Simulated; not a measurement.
# Li4Co2Sn2S8, a composed functional: a self-consistent calculation at fixed positions

Program: an electronic-structure code (development build), plane waves with its own PAW datasets. The cell matches entry 4342512 of the Crystallography Open Database, at 1.046 times its volume per atom.

## Input

Lengths are in Å, energies in eV and positions fractional. Keys for the starting density, mixing and convergence are left out.

```yaml
crystal:
  lattice:
    - [6.438722, 0.0, 0.0]
    - [0.0, 6.819572, 0.0]
    - [0.001685, 0.0, 8.059974]
  atoms:
    - { symbol: Li, position: [0.296, 0.1626, 0.447] }
    - { symbol: Li, position: [0.796, 0.8374, 0.947] }
    - { symbol: Li, position: [0.308, 0.66, 0.207] }
    - { symbol: Li, position: [0.808, 0.34, 0.707] }
    - { symbol: Co, position: [0.7995, 0.32729, 0.2065] }
    - { symbol: Co, position: [0.2995, 0.67271, 0.7065] }
    - { symbol: Sn, position: [0.29901, 0.17253, 0.95221] }
    - { symbol: Sn, position: [0.79901, 0.82747, 0.45221] }
    - { symbol: S, position: [0.4287, 0.3297, 0.1985] }
    - { symbol: S, position: [0.9287, 0.6703, 0.6985] }
    - { symbol: S, position: [0.9231, 0.183, 0.9564] }
    - { symbol: S, position: [0.4231, 0.817, 0.4564] }
    - { symbol: S, position: [0.4177, 0.837, 0.9502] }
    - { symbol: S, position: [0.9177, 0.163, 0.4502] }
    - { symbol: S, position: [0.424, 0.342, 0.7082] }
    - { symbol: S, position: [0.924, 0.658, 0.2082] }
kpoints:
  mp_grid: { grid: [3, 3, 3], shift: [0.0, 0.0, 0.0] }
magnetization:
  spin_polarized: false
scf:
  occupations: { method: fermi_dirac }
  lower_state_search: "off"
hamiltonian:
  pseudopotentials: { kind: paw }
  xc: { exchange: slater, correlation: vwn5 }
basis:
  ecutwfc: 420
```

## Result

- Free energy: -29658.5600 eV per cell, -1853.6600 eV per atom (its zero depends on the PAW datasets)
- Energy extrapolated to zero smearing: -29658.1762 eV per cell
- Valence electrons: 122
- k-points at the start of the run: 10
- Spin: not polarised

Electrons near each atom are the smooth valence density's integral over a sphere (radii in Å: Li 1.40, Co 1.39, Sn 1.40, S 1.32). The spheres may overlap, only waves up to 11 Å⁻¹ are summed, and the values aren't ionic charges.

| Atom | Electrons |
|---|---|
| Li 1 | 2.76 |
| Li 2 | 2.76 |
| Li 3 | 2.86 |
| Li 4 | 2.86 |
| Co 5 | 16.35 |
| Co 6 | 16.35 |
| Sn 7 | 12.40 |
| Sn 8 | 12.40 |
| S 9 | 5.31 |
| S 10 | 5.31 |
| S 11 | 5.30 |
| S 12 | 5.30 |
| S 13 | 5.29 |
| S 14 | 5.29 |
| S 15 | 5.28 |
| S 16 | 5.28 |

Long-wave Fourier components of the smooth valence density, as its integral over the cell times exp(-iG·r), in electrons:

| h k l | d, Å | Re | Im |
|---|---|---|---|
| 0 1 0 | 6.820 | -4.47 | 0.00 |
| 0 1 1 | 5.206 | -17.7 | -22.4 |
| 0 1 -1 | 5.206 | 17.7 | -22.4 |
| 1 0 1 | 5.031 | 25.2 | -18.7 |
| 1 0 -1 | 5.030 | -31.9 | -0.62 |
| 1 1 0 | 4.682 | 7.40 | -2.68 |
| 1 -1 0 | 4.682 | -7.40 | 2.68 |
| 1 1 1 | 4.049 | -11.7 | -7.13 |
| 1 -1 1 | 4.049 | -11.7 | -7.13 |
| 1 1 -1 | 4.048 | 4.82 | -12.3 |
| 1 -1 -1 | 4.048 | 4.82 | -12.3 |
| 0 0 2 | 4.030 | -8.18 | -3.07 |
| 0 1 2 | 3.470 | 31.7 | 20.7 |
| 0 1 -2 | 3.470 | 31.7 | -20.7 |

This state isn't known to be the ground state.
